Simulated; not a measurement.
# Na2CdBi, r2SCAN0: a self-consistent calculation at fixed positions

Program: an electronic-structure code (development build), plane waves with its own PAW datasets. The cell is a known structure type with other elements put in, then strained and with its atoms displaced. It was generated, and needn't be a real material.

## Input

Lengths are in Å, energies in eV and positions fractional. Keys for the starting density, mixing and convergence are left out.

```yaml
crystal:
  lattice:
    - [-0.060627, 3.560539, 3.572106]
    - [3.536381, -0.045723, 3.557203]
    - [3.522992, 3.532246, -0.032334]
  atoms:
    - { symbol: Na, position: [0.491868, 0.431367, 0.511866] }
    - { symbol: Cd, position: [0.765445, 0.788849, 0.764956] }
    - { symbol: Bi, position: [0.034335, 0.981951, 0.028163] }
    - { symbol: Na, position: [0.210253, 0.238169, 0.244066] }
kpoints:
  mp_grid: { grid: [3, 3, 3], shift: [0, 0, 0] }
magnetization:
  spin_polarized: false
scf:
  occupations: { method: fermi_dirac, width: 0.0233 }
hamiltonian:
  pseudopotentials: { kind: paw }
  xc: r2scan0
basis:
  ecutwfc: 500
```

## Result

The hybrid ran on the mesh above. Its free energy and density were then corrected to a 4×4×5 mesh, by adding the change that an r2SCAN run showed between the two meshes.

- Free energy: -23653.2825 eV per cell, -5913.3206 eV per atom (its zero depends on the PAW datasets)
- Valence electrons: 53
- k-points at the start of the run: 14
- Spin: not polarised

Electrons near each atom are the smooth valence density's integral over a sphere (radii in Å: Na 1.40, Cd 1.40, Bi 1.40). The spheres may overlap, only waves up to 11 Å⁻¹ are summed, and the values aren't ionic charges.

| Atom | Electrons |
|---|---|
| Na 1 | 8.37 |
| Cd 2 | 18.79 |
| Bi 3 | 13.01 |
| Na 4 | 8.44 |

Long-wave Fourier components of the smooth valence density, as its integral over the cell times exp(-iG·r), in electrons:

| h k l | d, Å | Re | Im |
|---|---|---|---|
| 1 0 0 | 4.162 | 6.25 | 6.12 |
| 0 1 0 | 4.139 | 8.22 | 6.24 |
| 0 0 1 | 4.118 | 4.73 | 7.20 |
| 1 1 1 | 4.069 | -6.09 | -13.3 |
| 1 1 0 | 3.581 | -5.20 | 5.06 |
| 1 0 1 | 3.569 | -5.69 | -2.95 |
| 0 1 1 | 3.559 | -5.10 | 6.02 |
| 1 -1 0 | 2.547 | 29.6 | -1.51 |
| 1 0 -1 | 2.541 | 30.4 | 1.79 |
| 0 1 -1 | 2.534 | 29.3 | 3.24 |
| 2 1 1 | 2.521 | 26.3 | -2.76 |
| 1 2 1 | 2.508 | 24.9 | -1.27 |
| 1 1 2 | 2.494 | 27.0 | -4.24 |
| 1 -1 -1 | 2.167 | 1.18 | -3.31 |

This state isn't known to be the ground state.
